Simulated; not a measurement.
# Cs2Zr2Cu2Se6, PBE: a self-consistent calculation at fixed positions

Program: an electronic-structure code (development build), plane waves with its own PAW datasets. The cell is strained, with displaced atoms. It was generated, and needn't be a real material.

## Input

Lengths are in Å, energies in eV and positions fractional. Keys for the starting density, mixing and convergence are left out.

```yaml
crystal:
  lattice:
    - [4.067036, -0.068728, 0.04224]
    - [2.172991, -7.74102, -0.239021]
    - [-0.110551, -0.335502, -10.380805]
  atoms:
    - { symbol: Cs, position: [0.745981, 0.529142, 0.7785] }
    - { symbol: Cs, position: [0.280076, 0.4773, 0.250261] }
    - { symbol: Zr, position: [0.002086, 0.994799, 0.005489] }
    - { symbol: Zr, position: [0.970113, 0.001885, 0.495956] }
    - { symbol: Cu, position: [0.461003, 0.067952, 0.759266] }
    - { symbol: Cu, position: [0.487, 0.934302, 0.263575] }
    - { symbol: Se, position: [0.319073, 0.268279, 0.957827] }
    - { symbol: Se, position: [0.539963, 0.779442, 0.451154] }
    - { symbol: Se, position: [0.688398, 0.73225, 0.040201] }
    - { symbol: Se, position: [0.393907, 0.203847, 0.547713] }
    - { symbol: Se, position: [0.036689, 0.917843, 0.741255] }
    - { symbol: Se, position: [0.951393, 0.100113, 0.246109] }
kpoints:
  mp_grid: { grid: [5, 3, 2], shift: [0.5, 0.0, 0.0] }
magnetization:
  spin_polarized: false
scf:
  occupations: { method: fermi_dirac }
  lower_state_search: "off"
hamiltonian:
  pseudopotentials: { kind: paw }
  xc: pbe
basis:
  ecutwfc: 420
```

## Result

- Free energy: -65785.4553 eV per cell, -5482.1213 eV per atom (its zero depends on the PAW datasets)
- Energy extrapolated to zero smearing: -65785.4455 eV per cell
- Valence electrons: 176
- k-points at the start of the run: 16
- Spin: not polarised

Electrons near each atom are the smooth valence density's integral over a sphere (radii in Å: Cs 1.40, Zr 1.40, Cu 1.40, Se 1.40). The spheres may overlap, only waves up to 11 Å⁻¹ are summed, and the values aren't ionic charges.

| Atom | Electrons |
|---|---|
| Cs 1 | 6.72 |
| Cs 2 | 6.70 |
| Zr 3 | 9.72 |
| Zr 4 | 10.07 |
| Cu 5 | 18.67 |
| Cu 6 | 18.80 |
| Se 7 | 15.01 |
| Se 8 | 15.25 |
| Se 9 | 14.99 |
| Se 10 | 15.21 |
| Se 11 | 15.26 |
| Se 12 | 15.31 |

Long-wave Fourier components of the smooth valence density, as its integral over the cell times exp(-iG·r), in electrons:

| h k l | d, Å | Re | Im |
|---|---|---|---|
| 0 0 1 | 10.362 | 0.83 | -0.68 |
| 0 1 0 | 7.691 | 68.2 | -0.77 |
| 0 1 1 | 6.382 | 0.60 | -0.49 |
| 0 1 -1 | 5.988 | -24.0 | -2.02 |
| 0 0 2 | 5.181 | -8.10 | 5.13 |
| 0 1 2 | 4.436 | -25.2 | 1.67 |
| 0 1 -2 | 4.170 | -21.7 | 1.92 |
| 1 1 0 | 3.965 | -29.1 | -7.31 |
| 1 0 0 | 3.895 | -25.6 | -7.34 |
| 0 2 0 | 3.845 | 8.09 | -3.75 |
| 1 1 -1 | 3.709 | 11.7 | 7.28 |
| 1 1 1 | 3.697 | -24.0 | -1.25 |
| 1 0 -1 | 3.693 | 1.63 | 2.66 |
| 0 2 1 | 3.686 | 3.35 | 1.96 |

This state isn't known to be the ground state.
